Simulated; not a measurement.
# I4O8Sr4Se4F, PBE: a self-consistent calculation at fixed positions

Program: an electronic-structure code (development build), plane waves with its own PAW datasets. The cell is a crystal's, with a point defect. It was generated, and needn't be a real material.

## Input

Lengths are in Å, energies in eV and positions fractional. Keys for the starting density, mixing and convergence are left out.

```yaml
crystal:
  lattice:
    - [5.817976, -0.016233, 0.025035]
    - [2.927694, -6.651329, 0.017726]
    - [-0.04891, 0.008831, -11.184677]
  atoms:
    - { symbol: I, position: [0.725299, 0.515932, 0.37649] }
    - { symbol: I, position: [0.729625, 0.519586, 0.880943] }
    - { symbol: I, position: [0.227738, 0.502202, 0.120936] }
    - { symbol: I, position: [0.259773, 0.478099, 0.631469] }
    - { symbol: O, position: [0.261344, 0.983075, 0.003173] }
    - { symbol: O, position: [0.259187, 0.988209, 0.505623] }
    - { symbol: O, position: [0.752934, 0.000406, 0.250683] }
    - { symbol: O, position: [0.742791, 0.002389, 0.741844] }
    - { symbol: O, position: [0.760935, 0.99153, 0.999024] }
    - { symbol: O, position: [0.761341, 0.002415, 0.501128] }
    - { symbol: O, position: [0.257138, 0.993386, 0.251971] }
    - { symbol: O, position: [0.234568, 0.990275, 0.749053] }
    - { symbol: Sr, position: [0.402956, 0.2009, 0.384065] }
    - { symbol: Sr, position: [0.412597, 0.182103, 0.878436] }
    - { symbol: Sr, position: [0.61712, 0.806533, 0.127283] }
    - { symbol: Sr, position: [0.614364, 0.815037, 0.623836] }
    - { symbol: Se, position: [0.057598, 0.871302, 0.384491] }
    - { symbol: Se, position: [0.058417, 0.855937, 0.858279] }
    - { symbol: Se, position: [0.940045, 0.12699, 0.115384] }
    - { symbol: Se, position: [0.914419, 0.153283, 0.621979] }
    - { symbol: F, position: [0.083228, 0.797618, 0.063643] }
kpoints:
  mp_grid: { grid: [4, 3, 2], shift: [0.0, 0.5, 0.5] }
magnetization:
  spin_polarized: false
scf:
  occupations: { method: fermi_dirac, width: 0.0138 }
  lower_state_search: "off"
hamiltonian:
  pseudopotentials: { kind: paw }
  xc: pbe
total_charge: -2
basis:
  ecutwfc: 420
```

## Result

- Free energy: -71432.3496 eV per cell, -3401.5405 eV per atom (its zero depends on the PAW datasets)
- Energy extrapolated to zero smearing: -71432.3418 eV per cell
- Valence electrons: 229
- k-points at the start of the run: 12
- Spin: not polarised

Electrons near each atom are the smooth valence density's integral over a sphere (radii in Å: I 1.40, O 0.95, Sr 1.40, Se 1.40, F 0.96). The spheres may overlap, only waves up to 11 Å⁻¹ are summed, and the values aren't ionic charges.

| Atom | Electrons |
|---|---|
| I 1 | 15.20 |
| I 2 | 15.19 |
| I 3 | 15.24 |
| I 4 | 15.20 |
| O 5 | 5.56 |
| O 6 | 5.56 |
| O 7 | 5.55 |
| O 8 | 5.61 |
| O 9 | 5.61 |
| O 10 | 5.62 |
| O 11 | 5.52 |
| O 12 | 5.55 |
| Sr 13 | 8.15 |
| Sr 14 | 8.19 |
| Sr 15 | 8.25 |
| Sr 16 | 8.27 |
| Se 17 | 14.78 |
| Se 18 | 14.78 |
| Se 19 | 14.69 |
| Se 20 | 14.73 |
| F 21 | 6.78 |

Long-wave Fourier components of the smooth valence density, as its integral over the cell times exp(-iG·r), in electrons:

| h k l | d, Å | Re | Im |
|---|---|---|---|
| 0 0 1 | 11.184 | 5.23 | 0.23 |
| 0 1 0 | 6.643 | 36.9 | 9.13 |
| 0 1 -1 | 5.715 | -3.08 | 9.30 |
| 0 1 1 | 5.708 | 3.87 | 7.91 |
| 0 0 2 | 5.592 | 7.47 | -6.04 |
| 1 1 0 | 5.340 | 28.2 | 7.93 |
| 1 0 0 | 5.318 | 29.6 | 0.67 |
| 1 1 -1 | 4.835 | 2.32 | 3.77 |
| 1 0 -1 | 4.817 | 7.91 | -1.26 |
| 1 1 1 | 4.803 | 0.87 | 3.33 |
| 1 0 1 | 4.789 | 5.56 | -6.18 |
| 0 1 -2 | 4.281 | 16.3 | 3.71 |
| 0 1 2 | 4.275 | -13.3 | -0.64 |
| 1 1 -2 | 3.879 | -14.5 | 0.14 |

This state isn't known to be the ground state.
